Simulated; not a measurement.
# Fe2Sb4S8Br2, a composed functional: a self-consistent calculation at fixed positions

Program: an electronic-structure code (development build), plane waves with its own PAW datasets. The cell is a known structure type with other elements put in, then strained and with its atoms displaced. It was generated, and needn't be a real material.

## Input

Lengths are in Å, energies in eV and positions fractional. Keys for the starting density, mixing and convergence are left out.

```yaml
crystal:
  lattice:
    - [-0.064617, 3.956609, 0.016356]
    - [9.309732, -2.146, 0.340806]
    - [-4.633734, 2.012056, -9.939322]
  atoms:
    - { symbol: Fe, position: [0.285816, 0.091927, 0.406333] }
    - { symbol: Fe, position: [0.69533, 0.879998, 0.547347] }
    - { symbol: Sb, position: [0.071379, 0.384358, 0.253403] }
    - { symbol: Sb, position: [0.868547, 0.666361, 0.788345] }
    - { symbol: Sb, position: [0.282447, 0.683562, 0.062909] }
    - { symbol: Sb, position: [0.717252, 0.376272, 0.909422] }
    - { symbol: S, position: [0.256555, 0.058786, 0.623554] }
    - { symbol: S, position: [0.710337, 0.914079, 0.348442] }
    - { symbol: S, position: [0.564406, 0.461898, 0.131052] }
    - { symbol: S, position: [0.40202, 0.487645, 0.849139] }
    - { symbol: S, position: [0.396082, 0.114589, 0.223296] }
    - { symbol: S, position: [0.624361, 0.853112, 0.781146] }
    - { symbol: S, position: [0.157022, 0.167459, 0.988652] }
    - { symbol: S, position: [0.869263, 0.799815, 0.987019] }
    - { symbol: Br, position: [0.84153, 0.384191, 0.557269] }
    - { symbol: Br, position: [0.981596, 0.66156, 0.468971] }
kpoints:
  mp_grid: { grid: [5, 2, 2], shift: [0.5, 0.5, 0.5] }
magnetization:
  spin_polarized: false
scf:
  occupations: { method: fermi_dirac }
  lower_state_search: "off"
hamiltonian:
  pseudopotentials: { kind: paw }
  xc: { exchange: { b88: 0.4, pbe: 0.6 }, correlation: pbesol }
basis:
  ecutwfc: 420
```

## Result

- Free energy: -47814.7264 eV per cell, -2988.4204 eV per atom (its zero depends on the PAW datasets)
- Energy extrapolated to zero smearing: -47814.4885 eV per cell
- Valence electrons: 154
- k-points at the start of the run: 10
- Spin: not polarised

Electrons near each atom are the smooth valence density's integral over a sphere (radii in Å: Fe 1.40, Sb 1.40, S 1.32, Br 1.40). The spheres may overlap, only waves up to 11 Å⁻¹ are summed, and the values aren't ionic charges.

| Atom | Electrons |
|---|---|
| Fe 1 | 15.50 |
| Fe 2 | 15.46 |
| Sb 3 | 13.01 |
| Sb 4 | 13.85 |
| Sb 5 | 13.19 |
| Sb 6 | 13.46 |
| S 7 | 5.14 |
| S 8 | 5.17 |
| S 9 | 5.62 |
| S 10 | 5.88 |
| S 11 | 5.21 |
| S 12 | 5.29 |
| S 13 | 5.07 |
| S 14 | 5.92 |
| Br 15 | 6.07 |
| Br 16 | 6.19 |

Long-wave Fourier components of the smooth valence density, as its integral over the cell times exp(-iG·r), in electrons:

| h k l | d, Å | Re | Im |
|---|---|---|---|
| 0 0 1 | 9.767 | 0.86 | -0.61 |
| 0 1 -1 | 8.491 | -15.1 | 7.08 |
| 0 1 0 | 8.270 | -5.72 | 9.10 |
| 0 1 -2 | 5.417 | 0.87 | 9.53 |
| 0 1 1 | 5.246 | -50.9 | -3.84 |
| 0 0 2 | 4.884 | 13.5 | 13.0 |
| 0 2 -1 | 4.637 | -12.4 | 3.60 |
| 0 2 -2 | 4.245 | -10.7 | -3.86 |
| 0 2 0 | 4.135 | -0.36 | 7.57 |
| 1 -1 1 | 3.875 | 5.45 | 5.20 |
| 1 0 0 | 3.829 | 3.15 | 5.94 |
| 1 -1 0 | 3.735 | 3.47 | -9.46 |
| 1 0 1 | 3.667 | -30.3 | -4.54 |
| 0 1 -3 | 3.645 | -11.7 | -0.54 |

This state isn't known to be the ground state.
